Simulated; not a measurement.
# SrSSn3Ge, PBE0: a self-consistent calculation at fixed positions

Program: an electronic-structure code (development build), plane waves with its own PAW datasets. The cell is a crystal's, with a point defect. It was generated, and needn't be a real material.

## Input

Lengths are in Å, energies in eV and positions fractional. Keys for the starting density, mixing and convergence are left out.

```yaml
crystal:
  lattice:
    - [-0.086682, 5.182453, 0.101549]
    - [5.224887, -0.086682, 0.103606]
    - [2.447652, 2.428846, -5.764568]
  atoms:
    - { symbol: Sr, position: [0.020321, 0.018982, 0.990892] }
    - { symbol: S, position: [0.62829, 0.637736, 0.716448] }
    - { symbol: Sn, position: [0.759772, 0.240209, 0.499329] }
    - { symbol: Sn, position: [0.244075, 0.746807, 0.487913] }
    - { symbol: Sn, position: [0.393577, 0.421554, 0.19749] }
    - { symbol: Ge, position: [0.499563, 0.815599, 0.898582] }
kpoints:
  mp_grid: { grid: [2, 2, 2], shift: [0, 0, 0] }
magnetization:
  spin_polarized: false
scf:
  occupations: { method: fermi_dirac }
hamiltonian:
  pseudopotentials: { kind: paw }
  xc: pbe0
total_charge: -2
basis:
  ecutwfc: 420
```

## Result

The hybrid ran on the mesh above. Its free energy and density were then corrected to a 4×4×3 mesh, by adding the change that a PBE run showed between the two meshes.

- Free energy: -26802.8753 eV per cell, -4467.1459 eV per atom (its zero depends on the PAW datasets)
- Valence electrons: 74
- k-points at the start of the run: 8
- Spin: not polarised

Electrons near each atom are the smooth valence density's integral over a sphere (radii in Å: Sr 1.40, S 1.32, Sn 1.40, Ge 1.40). The spheres may overlap, only waves up to 11 Å⁻¹ are summed, and the values aren't ionic charges.

| Atom | Electrons |
|---|---|
| Sr 1 | 8.19 |
| S 2 | 6.23 |
| Sn 3 | 12.31 |
| Sn 4 | 12.29 |
| Sn 5 | 12.60 |
| Ge 6 | 14.50 |

Long-wave Fourier components of the smooth valence density, as its integral over the cell times exp(-iG·r), in electrons:

| h k l | d, Å | Re | Im |
|---|---|---|---|
| 0 0 1 | 5.860 | -3.08 | 0.48 |
| 0 1 0 | 4.843 | -0.35 | 8.31 |
| 1 0 0 | 4.809 | -15.6 | -4.71 |
| 0 1 1 | 4.696 | -6.10 | 15.2 |
| 1 0 1 | 4.666 | -16.1 | -5.21 |
| 1 -1 0 | 3.741 | -4.88 | 12.7 |
| 1 1 1 | 3.614 | 1.95 | -13.2 |
| 0 1 -1 | 3.192 | 16.7 | -2.84 |
| 1 0 -1 | 3.182 | 1.71 | -1.43 |
| 1 1 0 | 3.158 | 20.8 | -5.00 |
| 1 -1 1 | 3.153 | 16.3 | 0.26 |
| 1 -1 -1 | 3.153 | 24.7 | 13.4 |
| 0 1 2 | 3.067 | 2.30 | 12.8 |
| 1 0 2 | 3.059 | 8.26 | -2.39 |

This state isn't known to be the ground state.
